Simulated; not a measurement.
# O2La2S, Hartree-Fock: a self-consistent calculation at fixed positions

Program: an electronic-structure code (development build), plane waves with its own PAW datasets. The cell is strained, with displaced atoms. It was generated, and needn't be a real material.

## Input

Lengths are in Å, energies in eV and positions fractional. Keys for the starting density, mixing and convergence are left out.

```yaml
crystal:
  lattice:
    - [3.926554, -0.051272, 0.093736]
    - [-2.00768, 3.67374, -0.104245]
    - [0.16064, -0.113543, 7.306639]
  atoms:
    - { symbol: O, position: [0.724041, 0.324437, 0.631187] }
    - { symbol: O, position: [0.418457, 0.706037, 0.365384] }
    - { symbol: La, position: [0.622105, 0.32121, 0.267524] }
    - { symbol: La, position: [0.400783, 0.689425, 0.746403] }
    - { symbol: S, position: [0.972699, 0.977928, 0.021561] }
kpoints:
  mp_grid: { grid: [3, 3, 2], shift: [0, 0, 0] }
magnetization:
  spin_polarized: false
scf:
  occupations: { method: fermi_dirac }
hamiltonian:
  pseudopotentials: { kind: paw }
  xc: hf
basis:
  ecutwfc: 420
```

## Result

The hybrid ran on the mesh above. Its free energy and density were then corrected to a 5×5×3 mesh, by adding the change that a PBE run showed between the two meshes.

- Free energy: -14377.0933 eV per cell, -2875.4187 eV per atom (its zero depends on the PAW datasets)
- Valence electrons: 40
- k-points at the start of the run: 10
- Spin: not polarised

Electrons near each atom are the smooth valence density's integral over a sphere (radii in Å: O 0.95, La 1.40, S 1.32). The spheres may overlap, only waves up to 11 Å⁻¹ are summed, and the values aren't ionic charges.

| Atom | Electrons |
|---|---|
| O 1 | 5.76 |
| O 2 | 5.81 |
| La 3 | 8.07 |
| La 4 | 7.94 |
| S 5 | 5.56 |

Long-wave Fourier components of the smooth valence density, as the integral over the cell of the density times exp(-iG·r), in electrons:

| h k l | d, Å | Re | Im |
|---|---|---|---|
| 0 0 1 | 7.298 | -3.80 | -0.81 |
| 0 0 2 | 3.649 | -7.83 | -0.06 |
| 0 1 0 | 3.646 | -4.42 | 0.99 |
| 1 -1 0 | 3.490 | -4.72 | 2.20 |
| 1 0 0 | 3.420 | -9.38 | 3.70 |
| 0 1 -1 | 3.302 | 7.30 | 1.42 |
| 0 1 1 | 3.223 | 4.55 | -0.17 |
| 1 -1 1 | 3.218 | 4.06 | -2.91 |
| 1 0 1 | 3.127 | 6.82 | 0.37 |
| 1 -1 -1 | 3.083 | 8.76 | 1.32 |
| 1 0 -1 | 3.067 | 6.42 | -3.23 |
| 0 1 -2 | 2.619 | 11.8 | -0.01 |
| 1 -1 2 | 2.594 | -1.75 | 1.36 |
| 0 1 2 | 2.541 | -2.44 | -0.02 |

This state isn't known to be the ground state.
